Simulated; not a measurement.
# Rh3Os, PBE: a self-consistent calculation at fixed positions

Program: an electronic-structure code (development build), plane waves with its own PAW datasets. The cell is a known structure type with other elements put in, then strained and with its atoms displaced. It was generated, and needn't be a real material.

## Input

Lengths are in Å, energies in eV and positions fractional. Keys for the starting density, mixing and convergence are left out.

```yaml
crystal:
  lattice:
    - [3.612173, 0.108442, -0.01094]
    - [0.108442, 3.770544, 0.012123]
    - [-0.01094, 0.012123, 3.748153]
  atoms:
    - { symbol: Rh, position: [0.038951, 0.494391, 0.449845] }
    - { symbol: Rh, position: [0.519679, 0.001847, 0.450939] }
    - { symbol: Rh, position: [0.489012, 0.490444, 0.954398] }
    - { symbol: Os, position: [0.940349, 0.000926, 0.02522] }
kpoints:
  mp_grid: { grid: [5, 5, 5], shift: [0.5, 0.0, 0.0] }
magnetization:
  spin_polarized: false
scf:
  occupations: { method: fermi_dirac }
  lower_state_search: "off"
hamiltonian:
  pseudopotentials: { kind: paw }
  xc: pbe
basis:
  ecutwfc: 420
```

## Result

- Free energy: -30590.6616 eV per cell, -7647.6654 eV per atom (its zero depends on the PAW datasets)
- Energy extrapolated to zero smearing: -30590.5792 eV per cell
- Valence electrons: 67
- k-points at the start of the run: 63
- Spin: not polarised

Electrons near each atom are the smooth valence density's integral over a sphere (radii in Å: Rh 1.40, Os 1.40). The spheres may overlap, only waves up to 11 Å⁻¹ are summed, and the values aren't ionic charges.

| Atom | Electrons |
|---|---|
| Rh 1 | 16.91 |
| Rh 2 | 17.06 |
| Rh 3 | 16.89 |
| Os 4 | 15.48 |

Long-wave Fourier components of the smooth valence density, as its integral over the cell times exp(-iG·r), in electrons:

| h k l | d, Å | Re | Im |
|---|---|---|---|
| 0 1 0 | 3.765 | -1.53 | -1.40 |
| 0 0 1 | 3.748 | -0.96 | -5.88 |
| 1 0 0 | 3.607 | -2.52 | 1.62 |
| 1 1 0 | 2.685 | -1.98 | 7.47 |
| 0 1 1 | 2.665 | -1.36 | -4.10 |
| 0 1 -1 | 2.647 | -1.39 | 3.71 |
| 1 0 -1 | 2.607 | -1.94 | 7.03 |
| 1 0 1 | 2.591 | -1.42 | -0.56 |
| 1 -1 0 | 2.532 | -1.79 | 6.39 |
| 1 1 1 | 2.183 | 27.6 | 6.37 |
| 1 1 -1 | 2.183 | 25.9 | -5.22 |
| 1 -1 -1 | 2.107 | 24.1 | -6.06 |
| 1 -1 1 | 2.089 | 26.2 | 4.90 |
| 0 2 0 | 1.883 | 22.5 | 0.96 |

This state isn't known to be the ground state.
